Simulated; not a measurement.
# V2F6K2, PBE: a self-consistent calculation at fixed positions

Program: an electronic-structure code (development build), plane waves with its own PAW datasets. The cell is a known structure type with other elements put in, at an estimated volume. It was generated, and needn't be a real material.

## Input

Lengths are in Å, energies in eV and positions fractional. Keys for the starting density, mixing and convergence are left out.

```yaml
crystal:
  lattice:
    - [4.30540947, 0.0, 0.0]
    - [0.0, 4.30540947, 0.0]
    - [0.0, 0.0, 8.61081894]
  atoms:
    - { symbol: V, position: [0.0, 0.0, 0.0], spin: 3.0 }
    - { symbol: V, position: [0.0, 0.0, 0.5], spin: -3.0 }
    - { symbol: F, position: [0.5, 0.0, 0.0] }
    - { symbol: F, position: [0.5, 0.0, 0.5] }
    - { symbol: F, position: [0.0, 0.5, 0.0] }
    - { symbol: F, position: [0.0, 0.5, 0.5] }
    - { symbol: F, position: [0.0, 0.0, 0.25] }
    - { symbol: F, position: [0.0, 0.0, 0.75] }
    - { symbol: K, position: [0.5, 0.5, 0.25] }
    - { symbol: K, position: [0.5, 0.5, 0.75] }
kpoints:
  mp_grid: { grid: [4, 4, 2], shift: [0.5, 0.5, 0.5] }
magnetization:
  spin_polarized: true
scf:
  occupations: { method: fermi_dirac, width: 0.0407 }
hamiltonian:
  pseudopotentials: { kind: paw }
  xc: pbe
basis:
  ecutwfc: 420
```

## Result

- Free energy: -13760.0112 eV per cell, -1376.0011 eV per atom (its zero depends on the PAW datasets)
- Energy extrapolated to zero smearing: -13760.0112 eV per cell
- Valence electrons: 86
- k-points at the start of the run: 3
- Spin: collinear
- Total spin moment of the cell: about 0.0 μB

Electrons near each atom are the smooth valence density's integral over a sphere (radii in Å: V 1.40, F 0.96, K 1.40). The spheres may overlap, only waves up to 11 Å⁻¹ are summed, and the values aren't ionic charges. The spin moments are the program's own, from other spheres that don't overlap.

| Atom | Electrons | Spin moment, μB |
|---|---|---|
| V 1 | 11.98 | 2.29 |
| V 2 | 11.98 | -2.29 |
| F 3 | 6.70 | 0.03 |
| F 4 | 6.70 | -0.03 |
| F 5 | 6.70 | 0.03 |
| F 6 | 6.70 | -0.03 |
| F 7 | 6.70 | 0.00 |
| F 8 | 6.70 | 0.00 |
| K 9 | 7.80 | 0.00 |
| K 10 | 7.80 | 0.00 |

Long-wave Fourier components of the smooth valence density, as its integral over the cell times exp(-iG·r), in electrons:

| h k l | d, Å | Re | Im |
|---|---|---|---|
| 0 0 2 | 4.305 | 19.9 | 0.00 |
| 0 1 0 | 4.305 | 19.9 | 0.00 |
| 1 0 0 | 4.305 | 19.9 | 0.00 |
| 0 1 2 | 3.044 | 16.0 | 0.00 |
| 0 1 -2 | 3.044 | 16.0 | 0.00 |
| 1 0 2 | 3.044 | 16.0 | 0.00 |
| 1 0 -2 | 3.044 | 16.0 | 0.00 |
| 1 1 0 | 3.044 | 16.0 | 0.00 |
| 1 -1 0 | 3.044 | 16.0 | 0.00 |
| 1 1 2 | 2.486 | -23.0 | 0.00 |
| 1 1 -2 | 2.486 | -23.0 | 0.00 |
| 1 -1 2 | 2.486 | -23.0 | 0.00 |
| 1 -1 -2 | 2.486 | -23.0 | 0.00 |
| 0 0 4 | 2.153 | 45.2 | 0.00 |

This state isn't known to be the ground state.
